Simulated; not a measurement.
# Zr4P8, PBEsol: a self-consistent calculation at fixed positions

Program: an electronic-structure code (development build), plane waves with its own PAW datasets. The cell is disordered. It was generated, and needn't be a real material.

## Input

Lengths are in Å, energies in eV and positions fractional. Keys for the starting density, mixing and convergence are left out.

```yaml
crystal:
  lattice:
    - [6.021884, -0.993305, -1.399933]
    - [-0.880458, 6.932819, -0.366907]
    - [-0.452806, 0.369473, 5.704052]
  atoms:
    - { symbol: Zr, position: [0.536403, 0.981302, 0.805442] }
    - { symbol: Zr, position: [0.59003, 0.489463, 0.179933] }
    - { symbol: Zr, position: [0.133793, 0.191333, 0.685598] }
    - { symbol: Zr, position: [0.328841, 0.840186, 0.244854] }
    - { symbol: P, position: [0.0404, 0.790133, 0.759453] }
    - { symbol: P, position: [0.930532, 0.483451, 0.928541] }
    - { symbol: P, position: [0.786153, 0.177953, 0.253066] }
    - { symbol: P, position: [0.169011, 0.232437, 0.186262] }
    - { symbol: P, position: [0.060102, 0.489648, 0.361837] }
    - { symbol: P, position: [0.8759, 0.821376, 0.058387] }
    - { symbol: P, position: [0.791277, 0.868636, 0.412255] }
    - { symbol: P, position: [0.274901, 0.589745, 0.776528] }
kpoints:
  mp_grid: { grid: [3, 3, 4], shift: [0.0, 0.5, 0.5] }
magnetization:
  spin_polarized: false
scf:
  occupations: { method: gaussian, width: 0.0292 }
  lower_state_search: "off"
hamiltonian:
  pseudopotentials: { kind: paw }
  xc: pbesol
basis:
  ecutwfc: 420
```

## Result

- Free energy: -22435.9811 eV per cell, -1869.6651 eV per atom (its zero depends on the PAW datasets)
- Energy extrapolated to zero smearing: -22435.9796 eV per cell
- Valence electrons: 88
- k-points at the start of the run: 18
- Spin: not polarised

Electrons near each atom are the smooth valence density's integral over a sphere (radii in Å: Zr 1.40, P 1.39). The spheres may overlap, only waves up to 11 Å⁻¹ are summed, and the values aren't ionic charges.

| Atom | Electrons |
|---|---|
| Zr 1 | 9.98 |
| Zr 2 | 9.98 |
| Zr 3 | 10.04 |
| Zr 4 | 10.03 |
| P 5 | 4.99 |
| P 6 | 4.55 |
| P 7 | 4.77 |
| P 8 | 4.52 |
| P 9 | 4.86 |
| P 10 | 4.83 |
| P 11 | 4.86 |
| P 12 | 4.78 |

Long-wave Fourier components of the smooth valence density, as its integral over the cell times exp(-iG·r), in electrons:

| h k l | d, Å | Re | Im |
|---|---|---|---|
| 0 1 0 | 6.730 | 5.32 | 4.02 |
| 1 0 0 | 5.730 | 0.65 | -6.10 |
| 0 0 1 | 5.442 | 7.27 | -4.65 |
| 1 -1 0 | 5.105 | -2.68 | 4.38 |
| 1 0 -1 | 4.764 | -11.9 | -1.50 |
| 0 1 -1 | 4.376 | -8.05 | -6.23 |
| 1 -1 -1 | 4.241 | 2.65 | -4.51 |
| 0 1 1 | 4.101 | 1.53 | 12.1 |
| 1 1 0 | 3.872 | -4.32 | -8.50 |
| 1 1 -1 | 3.611 | 6.88 | 14.5 |
| 1 0 1 | 3.443 | -0.32 | 8.71 |
| 0 2 0 | 3.365 | 3.50 | 5.51 |
| 1 -1 1 | 3.358 | -6.72 | -4.59 |
| 1 -2 0 | 3.325 | -11.4 | 15.1 |

This state isn't known to be the ground state.
